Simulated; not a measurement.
# HfFe, a composed functional: a self-consistent calculation at fixed positions

Program: an electronic-structure code (development build), plane waves with its own PAW datasets. The cell is a known structure type with other elements put in, at an estimated volume. It was generated, and needn't be a real material.

## Input

Lengths are in Å, energies in eV and positions fractional. Keys for the starting density, mixing and convergence are left out.

```yaml
crystal:
  lattice:
    - [0.0, 2.353165, 2.353165]
    - [2.353165, 0.0, 2.353165]
    - [2.353165, 2.353165, 0.0]
  atoms:
    - { symbol: Hf, position: [0.0, 0.0, 0.0] }
    - { symbol: Fe, position: [0.5, 0.5, 0.5] }
kpoints:
  mp_grid: { grid: [7, 7, 7], shift: [0.0, 0.0, 0.0] }
magnetization:
  spin_polarized: false
scf:
  occupations: { method: fermi_dirac }
  lower_state_search: "off"
hamiltonian:
  pseudopotentials: { kind: paw }
  xc: { exchange: r2scan, correlation: pbe }
basis:
  ecutwfc: 500
```

## Result

- Free energy: -20213.7522 eV per cell, -10106.8761 eV per atom (its zero depends on the PAW datasets)
- Energy extrapolated to zero smearing: -20213.7281 eV per cell
- Valence electrons: 42
- k-points at the start of the run: 20
- Spin: not polarised

Electrons near each atom are the smooth valence density's integral over a sphere (radii in Å: Hf 1.40, Fe 1.40). The spheres may overlap, only waves up to 11 Å⁻¹ are summed, and the values aren't ionic charges.

| Atom | Electrons |
|---|---|
| Hf 1 | 24.83 |
| Fe 2 | 16.85 |

Long-wave Fourier components of the smooth valence density, as its integral over the cell times exp(-iG·r), in electrons:

| h k l | d, Å | Re | Im |
|---|---|---|---|
| 0 0 1 | 2.717 | 5.41 | 0.00 |
| 0 1 0 | 2.717 | 5.41 | 0.00 |
| 1 0 0 | 2.717 | 5.41 | 0.00 |
| 1 1 1 | 2.717 | 5.41 | 0.00 |
| 0 1 1 | 2.353 | 24.2 | 0.00 |
| 1 0 1 | 2.353 | 24.2 | 0.00 |
| 1 1 0 | 2.353 | 24.2 | 0.00 |
| 0 1 -1 | 1.664 | 16.3 | 0.00 |
| 1 0 -1 | 1.664 | 16.3 | 0.00 |
| 1 1 2 | 1.664 | 16.3 | 0.00 |
| 1 2 1 | 1.664 | 16.3 | 0.00 |
| 1 -1 0 | 1.664 | 16.3 | 0.00 |
| 2 1 1 | 1.664 | 16.3 | 0.00 |
| 0 1 2 | 1.419 | 1.51 | 0.00 |

This state isn't known to be the ground state.
